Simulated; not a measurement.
# Pb2Br2CsHgCl3, r2SCAN: a self-consistent calculation at fixed positions

Program: an electronic-structure code (development build), plane waves with its own PAW datasets. The cell is a stack of two films. It was generated, and needn't be a real material.

## Input

Lengths are in Å, energies in eV and positions fractional. Keys for the starting density, mixing and convergence are left out.

```yaml
crystal:
  lattice:
    - [4.942811, -0.07839, -0.036317]
    - [-0.087726, 5.590501, -0.080187]
    - [-0.074587, -0.147158, 10.224621]
  atoms:
    - { symbol: Pb, position: [0.147412, 0.472318, 0.111854] }
    - { symbol: Pb, position: [0.676233, 0.001753, 0.341291] }
    - { symbol: Br, position: [0.580578, 0.206014, 0.130089] }
    - { symbol: Br, position: [0.136498, 0.206901, 0.322566] }
    - { symbol: Cs, position: [0.298859, 0.474494, 0.83465] }
    - { symbol: Hg, position: [0.82431, 0.023186, 0.537606] }
    - { symbol: Cl, position: [0.375777, 0.979451, 0.548615] }
    - { symbol: Cl, position: [0.812196, 0.481344, 0.554634] }
    - { symbol: Cl, position: [0.855258, 0.998925, 0.835021] }
kpoints:
  mp_grid: { grid: [4, 3, 2], shift: [0.0, 0.5, 0.5] }
magnetization:
  spin_polarized: false
scf:
  occupations: { method: fermi_dirac }
  lower_state_search: "off"
hamiltonian:
  pseudopotentials: { kind: paw }
  xc: r2scan
basis:
  ecutwfc: 500
```

## Result

- Free energy: -52190.4940 eV per cell, -5798.9438 eV per atom (its zero depends on the PAW datasets)
- Energy extrapolated to zero smearing: -52190.4380 eV per cell
- Valence electrons: 92
- k-points at the start of the run: 12
- Spin: not polarised

Electrons near each atom are the smooth valence density's integral over a sphere (radii in Å: Pb 1.40, Br 1.40, Cs 1.40, Hg 1.40, Cl 1.28). The spheres may overlap, only waves up to 11 Å⁻¹ are summed, and the values aren't ionic charges.

| Atom | Electrons |
|---|---|
| Pb 1 | 12.02 |
| Pb 2 | 12.69 |
| Br 3 | 6.28 |
| Br 4 | 6.35 |
| Cs 5 | 6.71 |
| Hg 6 | 19.24 |
| Cl 7 | 6.45 |
| Cl 8 | 6.22 |
| Cl 9 | 6.18 |

Long-wave Fourier components of the smooth valence density, as its integral over the cell times exp(-iG·r), in electrons:

| h k l | d, Å | Re | Im |
|---|---|---|---|
| 0 0 1 | 10.221 | -19.2 | -8.54 |
| 0 1 0 | 5.587 | 19.7 | -15.8 |
| 0 0 2 | 5.110 | 12.1 | -6.11 |
| 0 1 -1 | 4.963 | -21.4 | 0.05 |
| 1 0 0 | 4.941 | 7.89 | 14.6 |
| 0 1 1 | 4.843 | -36.6 | -1.57 |
| 1 0 -1 | 4.475 | 0.82 | -26.0 |
| 1 0 1 | 4.422 | -3.82 | -20.3 |
| 0 1 -2 | 3.826 | 9.60 | -10.4 |
| 1 -1 0 | 3.761 | -3.91 | 29.7 |
| 0 1 2 | 3.717 | 4.17 | 11.7 |
| 1 1 0 | 3.644 | -3.96 | 26.1 |
| 1 0 -2 | 3.579 | 8.18 | 13.6 |
| 1 -1 1 | 3.539 | 3.06 | 3.73 |

This state isn't known to be the ground state.
